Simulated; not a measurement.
# Yb8Pt4, r2SCAN: a self-consistent calculation at fixed positions

Program: an electronic-structure code (development build), plane waves with its own PAW datasets. The cell is a known structure type with other elements put in, then strained and with its atoms displaced. It was generated, and needn't be a real material.

## Input

Lengths are in Å, energies in eV and positions fractional. Keys for the starting density, mixing and convergence are left out.

```yaml
crystal:
  lattice:
    - [6.938976, 0.007287, 0.005624]
    - [0.004872, 4.62523, -0.013777]
    - [0.006927, -0.025381, 8.50358]
  atoms:
    - { symbol: Yb, position: [0.978838, 0.25093, 0.673736] }
    - { symbol: Yb, position: [0.506668, 0.760305, 0.178991] }
    - { symbol: Yb, position: [0.494523, 0.258237, 0.837416] }
    - { symbol: Yb, position: [0.007866, 0.762948, 0.331149] }
    - { symbol: Pt, position: [0.250038, 0.23479, 0.098267] }
    - { symbol: Pt, position: [0.26373, 0.743071, 0.593559] }
    - { symbol: Pt, position: [0.75352, 0.23757, 0.405025] }
    - { symbol: Pt, position: [0.753342, 0.749626, 0.905876] }
    - { symbol: Yb, position: [0.85391, 0.254107, 0.085277] }
    - { symbol: Yb, position: [0.640613, 0.755556, 0.583433] }
    - { symbol: Yb, position: [0.365196, 0.234595, 0.42931] }
    - { symbol: Yb, position: [0.149293, 0.740327, 0.915646] }
kpoints:
  mp_grid: { grid: [3, 4, 2], shift: [0.0, 0.5, 0.0] }
magnetization:
  spin_polarized: false
scf:
  occupations: { method: fermi_dirac, width: 0.0517 }
  lower_state_search: standard
hamiltonian:
  pseudopotentials: { kind: paw }
  xc: r2scan
basis:
  ecutwfc: 500
```

## Result

- Free energy: -160604.8481 eV per cell, -13383.7373 eV per atom (its zero depends on the PAW datasets)
- Energy extrapolated to zero smearing: -160604.7886 eV per cell
- Valence electrons: 264
- k-points at the start of the run: 12
- Spin: not polarised

Electrons near each atom are the smooth valence density's integral over a sphere (radii in Å: Yb 1.40, Pt 1.40). The spheres may overlap, only waves up to 11 Å⁻¹ are summed, and the values aren't ionic charges.

| Atom | Electrons |
|---|---|
| Yb 1 | 22.11 |
| Yb 2 | 22.11 |
| Yb 3 | 22.13 |
| Yb 4 | 22.12 |
| Pt 5 | 17.16 |
| Pt 6 | 17.20 |
| Pt 7 | 17.20 |
| Pt 8 | 17.16 |
| Yb 9 | 22.26 |
| Yb 10 | 22.31 |
| Yb 11 | 22.29 |
| Yb 12 | 22.24 |

Long-wave Fourier components of the smooth valence density, as the integral over the cell of the density times exp(-iG·r), in electrons:

| h k l | d, Å | Re | Im |
|---|---|---|---|
| 0 0 1 | 8.504 | -1.18 | 0.22 |
| 1 0 0 | 6.939 | -3.06 | 2.31 |
| 1 0 1 | 5.380 | 6.90 | -1.12 |
| 1 0 -1 | 5.372 | 7.14 | -0.14 |
| 0 1 0 | 4.625 | 4.55 | 0.07 |
| 0 0 2 | 4.252 | 18.9 | 0.80 |
| 0 1 -1 | 4.073 | -2.82 | 4.54 |
| 0 1 1 | 4.053 | -4.57 | -7.31 |
| 1 1 0 | 3.852 | 2.09 | -0.91 |
| 1 -1 0 | 3.845 | -4.76 | 0.89 |
| 1 0 2 | 3.628 | 1.48 | -1.96 |
| 1 0 -2 | 3.623 | -7.95 | -3.09 |
| 1 1 -1 | 3.514 | 7.08 | -0.66 |
| 1 -1 1 | 3.511 | -7.61 | -2.25 |

This state isn't known to be the ground state.
